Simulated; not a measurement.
# Si2Ru3La, a composed functional: a self-consistent calculation at fixed positions

Program: an electronic-structure code (development build), plane waves with its own PAW datasets. The cell is a known structure type with other elements put in, then strained and with its atoms displaced. It was generated, and needn't be a real material.

## Input

Lengths are in Å, energies in eV and positions fractional. Keys for the starting density, mixing and convergence are left out.

```yaml
crystal:
  lattice:
    - [3.005601, 5.205709, 0.000264]
    - [-3.009021, 5.207683, -9.3e-05]
    - [0.000191, 5.3e-05, 3.226822]
  atoms:
    - { symbol: Si, position: [0.332198, 0.338472, 0.998613] }
    - { symbol: Si, position: [0.660729, 0.669374, 0.99065] }
    - { symbol: Ru, position: [0.497406, 0.502374, 0.481992] }
    - { symbol: Ru, position: [0.504725, 0.004488, 0.496013] }
    - { symbol: Ru, position: [0.996224, 0.498643, 0.496784] }
    - { symbol: La, position: [0.993984, 0.00573, 0.008345] }
kpoints:
  mp_grid: { grid: [2, 2, 3], shift: [0, 0, 0] }
magnetization:
  spin_polarized: false
scf:
  occupations: { method: gaussian, width: 0.0153 }
hamiltonian:
  pseudopotentials: { kind: paw }
  xc:
    exchange: pbe
    correlation: pbe
    exx: { coeff: 0.233, omega: 0.21 }
basis:
  ecutwfc: 420
```

## Result

The hybrid ran on the mesh above. Its free energy and density were then corrected to a 4×4×6 mesh, by adding the change that a PBE run showed between the two meshes.

- Free energy: -25172.3227 eV per cell, -4195.3871 eV per atom (its zero depends on the PAW datasets)
- Valence electrons: 67
- k-points at the start of the run: 8
- Spin: not polarised

Electrons near each atom are the smooth valence density's integral over a sphere (radii in Å: Si 1.40, Ru 1.40, La 1.40). The spheres may overlap, only waves up to 11 Å⁻¹ are summed, and the values aren't ionic charges.

| Atom | Electrons |
|---|---|
| Si 1 | 4.22 |
| Si 2 | 4.20 |
| Ru 3 | 15.48 |
| Ru 4 | 15.43 |
| Ru 5 | 15.43 |
| La 6 | 8.16 |

Long-wave Fourier components of the smooth valence density, as its integral over the cell times exp(-iG·r), in electrons:

| h k l | d, Å | Re | Im |
|---|---|---|---|
| 0 1 0 | 5.210 | -8.60 | -0.50 |
| 1 0 0 | 5.207 | -8.61 | 0.73 |
| 1 1 0 | 5.207 | -8.42 | 0.39 |
| 0 0 1 | 3.227 | -23.8 | -1.80 |
| 1 -1 0 | 3.007 | -3.84 | 0.56 |
| 1 2 0 | 3.007 | -3.80 | 1.17 |
| 2 1 0 | 3.006 | -3.85 | -1.36 |
| 0 1 -1 | 2.743 | 11.4 | -0.68 |
| 0 1 1 | 2.743 | 11.3 | 0.86 |
| 1 0 1 | 2.743 | 11.3 | 0.63 |
| 1 1 1 | 2.743 | 11.5 | -1.05 |
| 1 1 -1 | 2.743 | 11.4 | 0.59 |
| 1 0 -1 | 2.743 | 11.4 | -1.08 |
| 0 2 0 | 2.605 | 27.2 | -0.76 |

This state isn't known to be the ground state.
